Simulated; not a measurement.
# NCa2H, r2SCANh: a self-consistent calculation at fixed positions

Program: an electronic-structure code (development build), plane waves with its own PAW datasets. The cell is a known structure type with other elements put in, then strained and with its atoms displaced. It was generated, and needn't be a real material.

## Input

Lengths are in Å, energies in eV and positions fractional. Keys for the starting density, mixing and convergence are left out.

```yaml
crystal:
  lattice:
    - [3.60995, 0.008504, -0.016778]
    - [-1.797611, 3.188167, 0.020441]
    - [-0.033377, -2.104664, 6.165429]
  atoms:
    - { symbol: "N", position: [0.551977, 0.081233, 0.530432] }
    - { symbol: Ca, position: [0.163547, 0.388893, 0.67955] }
    - { symbol: Ca, position: [0.79634, 0.558299, 0.297844] }
    - { symbol: H, position: [0.986842, 0.018999, 0.016255] }
kpoints:
  mp_grid: { grid: [4, 4, 2], shift: [0, 0, 0] }
magnetization:
  spin_polarized: false
scf:
  occupations: { method: fermi_dirac, width: 0.0216 }
hamiltonian:
  pseudopotentials: { kind: paw }
  xc: r2scanh
basis:
  ecutwfc: 500
```

## Result

The hybrid ran on the mesh above. Its free energy and density were then corrected to a 6×6×3 mesh, by adding the change that an r2SCAN run showed between the two meshes.

- Free energy: -4046.5668 eV per cell, -1011.6417 eV per atom (its zero depends on the PAW datasets)
- Valence electrons: 26
- k-points at the start of the run: 20
- Spin: not polarised

Electrons near each atom are the smooth valence density's integral over a sphere (radii in Å: N 1.02, Ca 1.40, H 0.66). The spheres may overlap, only waves up to 11 Å⁻¹ are summed, and the values aren't ionic charges.

| Atom | Electrons |
|---|---|
| N 1 | 4.87 |
| Ca 2 | 8.88 |
| Ca 3 | 8.46 |
| H 4 | 0.60 |

Long-wave Fourier components of the smooth valence density, as its integral over the cell times exp(-iG·r), in electrons:

| h k l | d, Å | Re | Im |
|---|---|---|---|
| 0 0 1 | 6.173 | -9.92 | 0.45 |
| 0 1 -1 | 3.142 | -4.63 | 1.09 |
| 1 0 0 | 3.102 | 1.90 | 1.84 |
| 1 -1 0 | 3.098 | -1.54 | -0.54 |
| 0 0 2 | 3.087 | -4.18 | -2.79 |
| 0 1 0 | 3.025 | -5.66 | -3.53 |
| 1 0 -1 | 2.985 | -6.86 | -0.94 |
| 1 -1 1 | 2.960 | -6.44 | -0.28 |
| 0 1 -2 | 2.619 | 13.7 | -0.15 |
| 1 -1 -1 | 2.611 | 12.4 | 0.38 |
| 1 0 1 | 2.598 | 10.3 | -0.24 |
| 0 1 1 | 2.427 | 5.56 | 3.28 |
| 1 0 -2 | 2.404 | 0.78 | 0.03 |
| 1 -1 2 | 2.380 | 3.24 | 1.03 |

This state isn't known to be the ground state.
